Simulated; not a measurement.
# BaTiF3, a composed functional: a self-consistent calculation at fixed positions

Program: an electronic-structure code (development build), plane waves with its own PAW datasets. The cell is a known structure type with other elements put in, at an estimated volume. It was generated, and needn't be a real material.

## Input

Lengths are in Å, energies in eV and positions fractional. Keys for the starting density, mixing and convergence are left out.

```yaml
crystal:
  lattice:
    - [4.12991913, 0.0, 0.0]
    - [0.0, 4.12991913, 0.0]
    - [0.0, 0.0, 4.14871132]
  atoms:
    - { symbol: Ba, position: [0.0, 0.0, 0.0] }
    - { symbol: Ti, position: [0.5, 0.5, 0.49], spin: 1.0 }
    - { symbol: F, position: [0.5, 0.5, 0.019] }
    - { symbol: F, position: [0.5, 0.0, 0.517] }
    - { symbol: F, position: [0.0, 0.5, 0.517] }
kpoints:
  mp_grid: { grid: [3, 3, 3], shift: [0, 0, 0] }
magnetization:
  spin_polarized: true
scf:
  occupations: { method: fermi_dirac }
hamiltonian:
  pseudopotentials: { kind: paw }
  xc:
    exchange: pbe
    correlation: pbe
    exx: { coeff: 0.494, omega: 0.204 }
basis:
  ecutwfc: 420
```

## Result

The hybrid ran on the mesh above. Its free energy and density were then corrected to a 4×4×4 mesh, by adding the change that a PBE run showed between the two meshes.

- Free energy: -10887.5246 eV per cell, -2177.5049 eV per atom (its zero depends on the PAW datasets)
- Valence electrons: 43
- Spin: collinear
- Total spin moment of the cell: about 2.8 μB

Electrons near each atom are the smooth valence density's integral over a sphere (radii in Å: Ba 1.40, Ti 1.40, F 0.96). The spheres may overlap, only waves up to 11 Å⁻¹ are summed, and the values aren't ionic charges. The spin moments are the program's own, from other spheres that don't overlap.

| Atom | Electrons | Spin moment, μB |
|---|---|---|
| Ba 1 | 7.36 | 0.06 |
| Ti 2 | 11.66 | 1.54 |
| F 3 | 6.84 | 0.04 |
| F 4 | 6.83 | 0.05 |
| F 5 | 6.83 | 0.04 |

Long-wave Fourier components of the smooth valence density, as its integral over the cell times exp(-iG·r), in electrons:

| h k l | d, Å | Re | Im |
|---|---|---|---|
| 0 0 1 | 4.149 | -10.0 | 0.01 |
| 0 1 0 | 4.130 | -10.0 | 0.00 |
| 1 0 0 | 4.130 | -10.1 | 0.00 |
| 0 1 1 | 2.927 | 5.23 | 1.12 |
| 0 1 -1 | 2.927 | 5.23 | -1.12 |
| 1 0 1 | 2.927 | 5.26 | 1.12 |
| 1 0 -1 | 2.927 | 5.26 | -1.12 |
| 1 1 0 | 2.920 | 5.20 | 0.00 |
| 1 -1 0 | 2.920 | 5.20 | 0.00 |
| 1 1 1 | 2.388 | 10.0 | -1.99 |
| 1 1 -1 | 2.388 | 10.0 | 1.99 |
| 1 -1 1 | 2.388 | 10.0 | -1.99 |
| 1 -1 -1 | 2.388 | 10.0 | 1.99 |
| 0 0 2 | 2.074 | 18.6 | -2.11 |

This state isn't known to be the ground state.
